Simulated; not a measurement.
# Sb2Ba2Bi, a composed functional: a self-consistent calculation at fixed positions

Program: an electronic-structure code (development build), plane waves with its own PAW datasets. The cell is a crystal's, with a point defect. It was generated, and needn't be a real material.

## Input

Lengths are in Å, energies in eV and positions fractional. Keys for the starting density, mixing and convergence are left out.

```yaml
crystal:
  lattice:
    - [-2.496482, 3.657671, 4.826475]
    - [5.007239, 0.020012, -0.008615]
    - [2.528516, 3.898495, -4.997945]
  atoms:
    - { symbol: Sb, position: [0.959606, 0.961859, 0.000318] }
    - { symbol: Ba, position: [0.685584, 0.260508, 0.26086] }
    - { symbol: Ba, position: [0.308104, 0.833333, 0.71368] }
    - { symbol: Bi, position: [0.751216, 0.538948, 0.716983] }
    - { symbol: Sb, position: [0.331412, 0.518143, 0.282861] }
kpoints:
  mp_grid: { grid: [3, 4, 3], shift: [0.0, 0.5, 0.5] }
magnetization:
  spin_polarized: false
scf:
  occupations: { method: fermi_dirac }
  lower_state_search: "off"
hamiltonian:
  pseudopotentials: { kind: paw }
  xc: { exchange: slater, correlation: pbe }
basis:
  ecutwfc: 420
```

## Result

- Free energy: -35977.7940 eV per cell, -7195.5588 eV per atom (its zero depends on the PAW datasets)
- Energy extrapolated to zero smearing: -35977.7398 eV per cell
- Valence electrons: 65
- k-points at the start of the run: 18
- Spin: not polarised

Electrons near each atom are the smooth valence density's integral over a sphere (radii in Å: Sb 1.40, Ba 1.40, Bi 1.40). The spheres may overlap, only waves up to 11 Å⁻¹ are summed, and the values aren't ionic charges.

| Atom | Electrons |
|---|---|
| Sb 1 | 12.95 |
| Ba 2 | 7.38 |
| Ba 3 | 7.34 |
| Bi 4 | 12.88 |
| Sb 5 | 13.06 |

Long-wave Fourier components of the smooth valence density, as its integral over the cell times exp(-iG·r), in electrons:

| h k l | d, Å | Re | Im |
|---|---|---|---|
| 0 0 1 | 6.118 | 5.52 | -0.61 |
| 1 0 0 | 5.856 | 0.77 | 4.34 |
| 1 0 -1 | 4.904 | 23.4 | -2.39 |
| 1 -1 -1 | 4.465 | -7.40 | 2.88 |
| 0 1 0 | 4.454 | -8.40 | 5.91 |
| 0 1 1 | 4.189 | 3.39 | 5.01 |
| 1 -1 0 | 4.157 | 7.78 | -3.09 |
| 1 0 1 | 3.775 | 1.94 | 8.61 |
| 1 -1 -2 | 3.230 | 17.8 | 0.22 |
| 0 1 -1 | 3.206 | 20.1 | -2.04 |
| 1 1 0 | 3.142 | 17.1 | 2.14 |
| 2 -1 -1 | 3.137 | 20.4 | 2.55 |
| 0 0 2 | 3.059 | -13.3 | -0.70 |
| 1 0 -2 | 3.051 | 10.5 | 3.24 |

This state isn't known to be the ground state.
